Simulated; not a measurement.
# O2, PBE: a self-consistent calculation at fixed positions

Program: an electronic-structure code (development build), plane waves with its own PAW datasets. The system is an isolated atom, molecule or cluster in a periodic box.

## Input

Lengths are in Å, energies in eV and positions fractional. Keys for the starting density, mixing and convergence are left out.

```yaml
crystal:
  lattice:
    - [11.559765, 0.0, 0.0]
    - [0.0, 11.163298, 0.0]
    - [0.0, 0.0, 11.163674]
  atoms:
    - { symbol: O, position: [0.451155718, 0.474616625, 0.485214145], spin: 1.0 }
    - { symbol: O, position: [0.548844282, 0.525383375, 0.514785855], spin: 1.0 }
kpoints:
  mp_grid: { grid: [1, 1, 1], shift: [0.0, 0.0, 0.0] }
magnetization:
  spin_polarized: true
scf:
  occupations: { method: gaussian, width: 0.0178 }
hamiltonian:
  pseudopotentials: { kind: paw }
  xc: pbe
basis:
  ecutwfc: 420
```

## Result

- Free energy: -1129.7161 eV per cell, -564.8580 eV per atom (its zero depends on the PAW datasets)
- Energy extrapolated to zero smearing: -1129.7161 eV per cell
- Valence electrons: 12
- k-points at the start of the run: 1
- Spin: collinear
- Total spin moment of the cell: about 2.0 μB

Electrons near each atom are the smooth valence density's integral over a sphere (radii in Å: O 0.95). The spheres may overlap, only waves up to 11 Å⁻¹ are summed, and the values aren't ionic charges. The spin moments are the program's own, from other spheres that don't overlap.

| Atom | Electrons | Spin moment, μB |
|---|---|---|
| O 1 | 5.61 | 0.61 |
| O 2 | 5.61 | 0.61 |

Long-wave Fourier components of the smooth valence density, as its integral over the cell times exp(-iG·r), in electrons:

| h k l | d, Å | Re | Im |
|---|---|---|---|
| 1 0 0 | 11.560 | -11.1 | 0.00 |
| 0 0 1 | 11.164 | -11.6 | 0.00 |
| 0 1 0 | 11.163 | -11.5 | 0.00 |
| 1 0 1 | 8.030 | 10.5 | 0.00 |
| 1 0 -1 | 8.030 | 11.1 | 0.00 |
| 1 1 0 | 8.030 | 10.2 | 0.00 |
| 1 -1 0 | 8.030 | 11.3 | 0.00 |
| 0 1 1 | 7.894 | 11.0 | 0.00 |
| 0 1 -1 | 7.894 | 11.3 | 0.00 |
| 1 1 1 | 6.519 | -9.37 | 0.00 |
| 1 1 -1 | 6.519 | -10.3 | 0.00 |
| 1 -1 1 | 6.519 | -10.7 | 0.00 |
| 1 -1 -1 | 6.519 | -11.1 | 0.00 |
| 2 0 0 | 5.780 | 8.84 | 0.00 |

This state isn't known to be the ground state.
